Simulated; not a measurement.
# Bi2Ag2Eu2, PBE +U: a self-consistent calculation at fixed positions

Program: an electronic-structure code (development build), plane waves with its own PAW datasets. The cell matches entry 7209318 of the Crystallography Open Database, at 0.982 times its volume per atom.

## Input

Lengths are in Å, energies in eV and positions fractional. Keys for the starting density, mixing and convergence are left out.

```yaml
crystal:
  lattice:
    - [4.8471146, 0.0, 0.0]
    - [-2.4235573, 4.19772846, 0.0]
    - [0.0, 0.0, 8.08912564]
  atoms:
    - { symbol: Bi, position: [0.3333, 0.6667, 0.25] }
    - { symbol: Bi, position: [0.6666, 0.3333, 0.75] }
    - { symbol: Ag, position: [0.3333, 0.6667, 0.75] }
    - { symbol: Ag, position: [0.6666, 0.3333, 0.25] }
    - { symbol: Eu, position: [0.0, 0.0, 0.0] }
    - { symbol: Eu, position: [0.0, 0.0, 0.5] }
kpoints:
  mp_grid: { grid: [4, 4, 3], shift: [0.0, 0.0, 0.5] }
magnetization:
  spin_polarized: true
scf:
  occupations: { method: fermi_dirac }
hamiltonian:
  pseudopotentials: { kind: paw }
  xc: pbe
  hubbard:
    projectors: all-electron-ortho-atomic
    sites: [{ species: Eu, l: f, u_eff: 3.64 }]
basis:
  ecutwfc: 420
```

## Result

- Free energy: -57510.1853 eV per cell, -9585.0309 eV per atom (its zero depends on the PAW datasets)
- Energy extrapolated to zero smearing: -57510.1704 eV per cell
- Valence electrons: 102
- k-points at the start of the run: 14
- Spin: collinear
- Total spin moment of the cell: about 14.1 μB

Electrons near each atom are the smooth valence density's integral over a sphere (radii in Å: Bi 1.40, Ag 1.40, Eu 1.40). The spheres may overlap, only waves up to 11 Å⁻¹ are summed, and the values aren't ionic charges. The spin moments are the program's own, from other spheres that don't overlap.

| Atom | Electrons | Spin moment, μB |
|---|---|---|
| Bi 1 | 13.02 | -0.03 |
| Bi 2 | 13.02 | -0.03 |
| Ag 3 | 18.11 | 0.00 |
| Ag 4 | 18.11 | 0.00 |
| Eu 5 | 14.84 | 6.96 |
| Eu 6 | 14.84 | 6.96 |

Long-wave Fourier components of the smooth valence density, as its integral over the cell times exp(-iG·r), in electrons:

| h k l | d, Å | Re | Im |
|---|---|---|---|
| 0 1 0 | 4.198 | -1.24 | 0.00 |
| 1 0 0 | 4.198 | -1.25 | -0.01 |
| 1 -1 0 | 4.198 | -1.25 | -0.01 |
| 0 0 2 | 4.045 | -26.4 | 0.00 |
| 0 1 1 | 3.726 | -8.14 | 0.00 |
| 0 1 -1 | 3.726 | 8.14 | 0.00 |
| 1 0 1 | 3.726 | 8.14 | 0.00 |
| 1 0 -1 | 3.726 | -8.14 | 0.00 |
| 1 -1 1 | 3.726 | -8.14 | 0.00 |
| 1 -1 -1 | 3.726 | 8.14 | 0.00 |
| 0 1 2 | 2.913 | 39.0 | 0.00 |
| 0 1 -2 | 2.913 | 39.0 | 0.00 |
| 1 0 2 | 2.913 | 39.0 | 0.01 |
| 1 0 -2 | 2.913 | 39.0 | 0.01 |

This state isn't known to be the ground state.
